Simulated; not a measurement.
# Co3YbB2, PBE: a self-consistent calculation at fixed positions

Program: an electronic-structure code (development build), plane waves with its own PAW datasets. The cell is strained, with displaced atoms. It was generated, and needn't be a real material.

## Input

Lengths are in Å, energies in eV and positions fractional. Keys for the starting density, mixing and convergence are left out.

```yaml
crystal:
  lattice:
    - [5.137357, 0.010937, -0.004774]
    - [-2.559206, 4.313675, -0.014354]
    - [-0.002892, -0.011711, 3.039135]
  atoms:
    - { symbol: Co, position: [0.500394, 0.039411, 0.502468], spin: 3.0 }
    - { symbol: Co, position: [0.470936, 0.495987, 0.534095], spin: -3.0 }
    - { symbol: Co, position: [0.958195, 0.497613, 0.553408], spin: 3.0 }
    - { symbol: Yb, position: [0.053618, 0.042338, 0.969784], spin: -1.0 }
    - { symbol: B, position: [0.302276, 0.645139, 0.024352] }
    - { symbol: B, position: [0.632027, 0.318311, 0.975749] }
kpoints:
  mp_grid: { grid: [4, 4, 6], shift: [0.5, 0.5, 0.0] }
magnetization:
  spin_polarized: true
scf:
  occupations: { method: gaussian, width: 0.0164 }
hamiltonian:
  pseudopotentials: { kind: paw }
  xc: pbe
basis:
  ecutwfc: 420
```

## Result

- Free energy: -29486.3888 eV per cell, -4914.3981 eV per atom (its zero depends on the PAW datasets)
- Energy extrapolated to zero smearing: -29486.3883 eV per cell
- Valence electrons: 81
- k-points at the start of the run: 48
- Spin: collinear
- Total spin moment of the cell: about -0.7 μB

Electrons near each atom are the smooth valence density's integral over a sphere (radii in Å: Co 1.39, Yb 1.40, B 1.15). The spheres may overlap, only waves up to 11 Å⁻¹ are summed, and the values aren't ionic charges. The spin moments are the program's own, from other spheres that don't overlap.

| Atom | Electrons | Spin moment, μB |
|---|---|---|
| Co 1 | 17.43 | -0.13 |
| Co 2 | 17.36 | -0.10 |
| Co 3 | 17.26 | -0.21 |
| Yb 4 | 22.33 | -0.27 |
| B 5 | 2.86 | 0.01 |
| B 6 | 3.29 | 0.01 |

Long-wave Fourier components of the smooth valence density, as its integral over the cell times exp(-iG·r), in electrons:

| h k l | d, Å | Re | Im |
|---|---|---|---|
| 1 0 0 | 4.424 | 1.56 | -5.80 |
| 1 -1 0 | 4.407 | 3.72 | -6.46 |
| 0 1 0 | 4.319 | 1.72 | -9.61 |
| 0 0 1 | 3.039 | -18.0 | 10.3 |
| 2 -1 0 | 2.569 | 5.71 | -12.0 |
| 1 1 0 | 2.516 | 2.89 | -5.52 |
| 1 0 -1 | 2.511 | 24.3 | -9.29 |
| 1 -2 0 | 2.507 | 5.91 | -1.59 |
| 1 -1 1 | 2.505 | 24.8 | 3.87 |
| 1 -1 -1 | 2.499 | 22.7 | 1.23 |
| 1 0 1 | 2.498 | 24.5 | -2.09 |
| 0 1 -1 | 2.494 | 22.3 | 2.73 |
| 0 1 1 | 2.476 | 24.6 | -3.95 |
| 2 0 0 | 2.212 | 38.6 | 0.44 |

This state isn't known to be the ground state.
